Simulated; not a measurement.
# WFCl, a composed functional: a self-consistent calculation at fixed positions

Program: an electronic-structure code (development build), plane waves with its own PAW datasets. The system is an isolated atom, molecule or cluster in a periodic box.

## Input

Lengths are in Å, energies in eV and positions fractional. Keys for the starting density, mixing and convergence are left out.

```yaml
crystal:
  lattice:
    - [16.128971, 0.0, 0.0]
    - [0.0, 16.128971, 0.0]
    - [0.0, 0.0, 16.128971]
  atoms:
    - { symbol: W, position: [0.5, 0.5, 0.5], spin: 1 }
    - { symbol: F, position: [0.605009855, 0.5, 0.572848541] }
    - { symbol: Cl, position: [0.368254095, 0.5, 0.591396155] }
kpoints:
  mp_grid: { grid: [1, 1, 1], shift: [0.0, 0.0, 0.0] }
magnetization:
  spin_polarized: true
scf:
  occupations: { method: gaussian, width: 0.088 }
hamiltonian:
  pseudopotentials: { kind: paw }
  xc: { exchange: r2scan, correlation: pbesol }
basis:
  ecutwfc: 500
```

## Result

- Free energy: -12303.2185 eV per cell, -4101.0728 eV per atom (its zero depends on the PAW datasets)
- Energy extrapolated to zero smearing: -12303.2185 eV per cell
- Valence electrons: 28
- k-points at the start of the run: 1
- Spin: collinear
- Total spin moment of the cell: about 4.0 μB

Electrons near each atom are the smooth valence density's integral over a sphere (radii in Å: W 1.40, F 0.96, Cl 1.28). The spheres may overlap, only waves up to 11 Å⁻¹ are summed, and the values aren't ionic charges. The spin moments are the program's own, from other spheres that don't overlap.

| Atom | Electrons | Spin moment, μB |
|---|---|---|
| W 1 | 11.89 | 1.68 |
| F 2 | 6.67 | 0.01 |
| Cl 3 | 6.15 | -0.02 |

Long-wave Fourier components of the smooth valence density, as its integral over the cell times exp(-iG·r), in electrons:

| h k l | d, Å | Re | Im |
|---|---|---|---|
| 0 0 1 | 16.129 | -25.5 | 7.06 |
| 0 1 0 | 16.129 | -27.4 | 0.00 |
| 1 0 0 | 16.129 | -23.6 | -0.81 |
| 0 1 1 | 11.405 | 25.0 | -6.93 |
| 0 1 -1 | 11.405 | 25.0 | 6.93 |
| 1 0 1 | 11.405 | 22.6 | -4.69 |
| 1 0 -1 | 11.405 | 21.0 | 5.43 |
| 1 1 0 | 11.405 | 23.1 | 0.72 |
| 1 -1 0 | 11.405 | 23.1 | 0.72 |
| 1 1 1 | 9.312 | -22.1 | 4.67 |
| 1 1 -1 | 9.312 | -20.5 | -5.26 |
| 1 -1 1 | 9.312 | -22.1 | 4.67 |
| 1 -1 -1 | 9.312 | -20.5 | -5.26 |
| 0 0 2 | 8.065 | 19.2 | -11.6 |

This state isn't known to be the ground state.
